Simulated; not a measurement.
# HfBr5, PBE: a self-consistent calculation at fixed positions

Program: an electronic-structure code (development build), plane waves with its own PAW datasets. The system is an isolated atom, molecule or cluster in a periodic box.

## Input

Lengths are in Å, energies in eV and positions fractional. Keys for the starting density, mixing and convergence are left out.

```yaml
crystal:
  lattice:
    - [12.343025, 0.0, 0.0]
    - [0.0, 11.657095, 0.0]
    - [0.0, 0.0, 11.859337]
  atoms:
    - { symbol: Hf, position: [0.498787226, 0.46860576, 0.480747679] }
    - { symbol: Br, position: [0.407402424, 0.697851782, 0.455920559] }
    - { symbol: Br, position: [0.599105409, 0.398289706, 0.703004442] }
    - { symbol: Br, position: [0.483345057, 0.302148218, 0.296995558] }
    - { symbol: Br, position: [0.714642848, 0.550733313, 0.40052749] }
    - { symbol: Br, position: [0.285357152, 0.391640102, 0.566858808] }
kpoints:
  mp_grid: { grid: [1, 1, 1], shift: [0.0, 0.0, 0.0] }
magnetization:
  spin_polarized: false
scf:
  occupations: { method: cold, width: 0.0166 }
  lower_state_search: "off"
hamiltonian:
  pseudopotentials: { kind: paw }
  xc: pbe
basis:
  ecutwfc: 420
```

## Result

- Free energy: -29639.8846 eV per cell, -4939.9808 eV per atom (its zero depends on the PAW datasets)
- Energy extrapolated to zero smearing: -29639.8827 eV per cell
- Valence electrons: 61
- k-points at the start of the run: 1
- Spin: not polarised

Electrons near each atom are the smooth valence density's integral over a sphere (radii in Å: Hf 1.40, Br 1.40). The spheres may overlap, only waves up to 11 Å⁻¹ are summed, and the values aren't ionic charges.

| Atom | Electrons |
|---|---|
| Hf 1 | 23.30 |
| Br 2 | 5.90 |
| Br 3 | 5.87 |
| Br 4 | 5.90 |
| Br 5 | 5.88 |
| Br 6 | 5.88 |

Long-wave Fourier components of the smooth valence density, as its integral over the cell times exp(-iG·r), in electrons:

| h k l | d, Å | Re | Im |
|---|---|---|---|
| 1 0 0 | 12.343 | -45.5 | -0.65 |
| 0 0 1 | 11.859 | -46.4 | -5.98 |
| 0 1 0 | 11.657 | -45.4 | -10.9 |
| 1 0 1 | 8.552 | 35.7 | 8.92 |
| 1 0 -1 | 8.552 | 33.7 | -2.43 |
| 1 1 0 | 8.475 | 32.8 | 6.65 |
| 1 -1 0 | 8.475 | 34.8 | -11.6 |
| 0 1 1 | 8.313 | 38.3 | 5.82 |
| 0 1 -1 | 8.313 | 34.9 | 1.79 |
| 1 1 1 | 6.895 | -27.0 | -3.37 |
| 1 1 -1 | 6.895 | -25.7 | -2.64 |
| 1 -1 1 | 6.895 | -32.4 | -0.07 |
| 1 -1 -1 | 6.895 | -26.1 | 5.73 |
| 2 0 0 | 6.171 | 22.1 | 1.35 |

This state isn't known to be the ground state.
